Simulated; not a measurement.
# Br10Li2O4, PBE: a self-consistent calculation at fixed positions

Program: an electronic-structure code (development build), plane waves with its own PAW datasets. The cell is a known structure type with other elements put in, then strained and with its atoms displaced. It was generated, and needn't be a real material.

## Input

Lengths are in Å, energies in eV and positions fractional. Keys for the starting density, mixing and convergence are left out.

```yaml
crystal:
  lattice:
    - [-0.023883, 6.542027, -0.114695]
    - [7.685253, -3.299218, -0.025274]
    - [0.783539, 0.123483, -7.107121]
  atoms:
    - { symbol: Br, position: [0.081055, 0.965071, 0.773646] }
    - { symbol: Br, position: [0.927769, 0.972292, 0.241776] }
    - { symbol: Li, position: [0.505919, 0.487308, 0.975583] }
    - { symbol: Li, position: [0.935152, 0.477876, 0.498336] }
    - { symbol: Br, position: [0.515649, 0.826523, 0.935388] }
    - { symbol: Br, position: [0.695643, 0.170048, 0.601986] }
    - { symbol: Br, position: [0.515829, 0.20134, 0.047682] }
    - { symbol: Br, position: [0.299563, 0.807608, 0.384175] }
    - { symbol: O, position: [0.695389, 0.79018, 0.557707] }
    - { symbol: O, position: [0.891823, 0.19206, 0.912534] }
    - { symbol: O, position: [0.283045, 0.196256, 0.466135] }
    - { symbol: O, position: [0.13163, 0.798067, 0.11659] }
    - { symbol: Br, position: [0.306384, 0.445651, 0.68906] }
    - { symbol: Br, position: [0.862894, 0.573194, 0.827053] }
    - { symbol: Br, position: [0.717444, 0.566132, 0.273244] }
    - { symbol: Br, position: [0.164721, 0.474226, 0.169231] }
kpoints:
  mp_grid: { grid: [3, 3, 3], shift: [0.5, 0.0, 0.0] }
magnetization:
  spin_polarized: false
scf:
  occupations: { method: fermi_dirac }
  lower_state_search: "off"
hamiltonian:
  pseudopotentials: { kind: paw }
  xc: pbe
basis:
  ecutwfc: 420
```

## Result

- Free energy: -30491.9183 eV per cell, -1905.7449 eV per atom (its zero depends on the PAW datasets)
- Energy extrapolated to zero smearing: -30491.5350 eV per cell
- Valence electrons: 100
- k-points at the start of the run: 14
- Spin: not polarised

Electrons near each atom are the smooth valence density's integral over a sphere (radii in Å: Br 1.40, Li 1.40, O 0.95). The spheres may overlap, only waves up to 11 Å⁻¹ are summed, and the values aren't ionic charges.

| Atom | Electrons |
|---|---|
| Br 1 | 5.66 |
| Br 2 | 5.64 |
| Li 3 | 3.11 |
| Li 4 | 2.77 |
| Br 5 | 5.77 |
| Br 6 | 5.79 |
| Br 7 | 5.81 |
| Br 8 | 5.78 |
| O 9 | 5.14 |
| O 10 | 5.14 |
| O 11 | 5.13 |
| O 12 | 5.21 |
| Br 13 | 5.81 |
| Br 14 | 5.91 |
| Br 15 | 5.88 |
| Br 16 | 5.86 |

Long-wave Fourier components of the smooth valence density, as its integral over the cell times exp(-iG·r), in electrons:

| h k l | d, Å | Re | Im |
|---|---|---|---|
| 0 1 0 | 7.618 | 0.60 | 4.03 |
| 0 0 1 | 7.095 | 3.83 | 0.24 |
| 1 -1 0 | 6.034 | 2.52 | -2.19 |
| 1 0 0 | 5.984 | 3.32 | 0.79 |
| 0 1 1 | 5.535 | 5.55 | 1.47 |
| 0 1 -1 | 4.905 | -7.26 | -0.40 |
| 1 0 1 | 4.766 | -4.41 | -0.94 |
| 1 -1 -1 | 4.631 | -0.10 | -2.17 |
| 1 -1 1 | 4.562 | -11.4 | 0.99 |
| 1 0 -1 | 4.405 | 8.69 | 2.08 |
| 1 -2 0 | 4.033 | -1.25 | -0.10 |
| 1 1 0 | 3.989 | 1.86 | 1.48 |
| 0 2 0 | 3.809 | -3.07 | 0.60 |
| 1 1 1 | 3.664 | 12.4 | -0.14 |

This state isn't known to be the ground state.
